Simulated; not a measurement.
# K2S4Cr2, BLYP: a self-consistent calculation at fixed positions

Program: an electronic-structure code (development build), plane waves with its own PAW datasets. The cell is a known structure type with other elements put in, at an estimated volume. It was generated, and needn't be a real material.

## Input

Lengths are in Å, energies in eV and positions fractional. Keys for the starting density, mixing and convergence are left out.

```yaml
crystal:
  lattice:
    - [3.30070422, 0.0, 0.0]
    - [-1.65035161, 2.85849507, 0.0]
    - [0.0, 0.0, 16.16206823]
  atoms:
    - { symbol: K, position: [0.0, 0.0, 0.0] }
    - { symbol: K, position: [0.0, 0.0, 0.5] }
    - { symbol: S, position: [0.3333, 0.6667, 0.152] }
    - { symbol: S, position: [0.6666, 0.3333, 0.652] }
    - { symbol: S, position: [0.3333, 0.6667, 0.348] }
    - { symbol: S, position: [0.6667, 0.3334, 0.848] }
    - { symbol: Cr, position: [0.0, 0.0, 0.25] }
    - { symbol: Cr, position: [0.0, 0.0, 0.75] }
kpoints:
  mp_grid: { grid: [6, 6, 2], shift: [0.0, 0.0, 0.0] }
magnetization:
  spin_polarized: false
scf:
  occupations: { method: fermi_dirac }
  lower_state_search: "off"
hamiltonian:
  pseudopotentials: { kind: paw }
  xc: blyp
basis:
  ecutwfc: 420
```

## Result

- Free energy: -13486.7381 eV per cell, -1685.8423 eV per atom (its zero depends on the PAW datasets)
- Energy extrapolated to zero smearing: -13486.5591 eV per cell
- Valence electrons: 70
- k-points at the start of the run: 26
- Spin: not polarised

Electrons near each atom are the smooth valence density's integral over a sphere (radii in Å: K 1.40, S 1.32, Cr 1.40). The spheres may overlap, only waves up to 11 Å⁻¹ are summed, and the values aren't ionic charges.

| Atom | Electrons |
|---|---|
| K 1 | 7.92 |
| K 2 | 7.92 |
| S 3 | 5.37 |
| S 4 | 5.37 |
| S 5 | 5.37 |
| S 6 | 5.37 |
| Cr 7 | 13.28 |
| Cr 8 | 13.28 |

Long-wave Fourier components of the smooth valence density, as its integral over the cell times exp(-iG·r), in electrons:

| h k l | d, Å | Re | Im |
|---|---|---|---|
| 0 0 2 | 8.081 | -17.4 | 0.00 |
| 0 0 4 | 4.040 | 22.0 | 0.00 |
| 0 1 0 | 2.858 | 22.9 | 0.00 |
| 1 0 0 | 2.858 | 22.9 | 0.00 |
| 1 -1 0 | 2.858 | 22.9 | 0.00 |
| 0 1 1 | 2.815 | 6.71 | 0.00 |
| 0 1 -1 | 2.815 | -6.71 | 0.00 |
| 1 0 1 | 2.815 | -6.71 | 0.00 |
| 1 0 -1 | 2.815 | 6.71 | 0.00 |
| 1 -1 1 | 2.815 | 6.71 | 0.00 |
| 1 -1 -1 | 2.815 | -6.71 | 0.00 |
| 0 1 2 | 2.695 | -6.83 | 0.00 |
| 0 1 -2 | 2.695 | -6.83 | 0.00 |
| 1 0 2 | 2.695 | -6.83 | 0.00 |

This state isn't known to be the ground state.
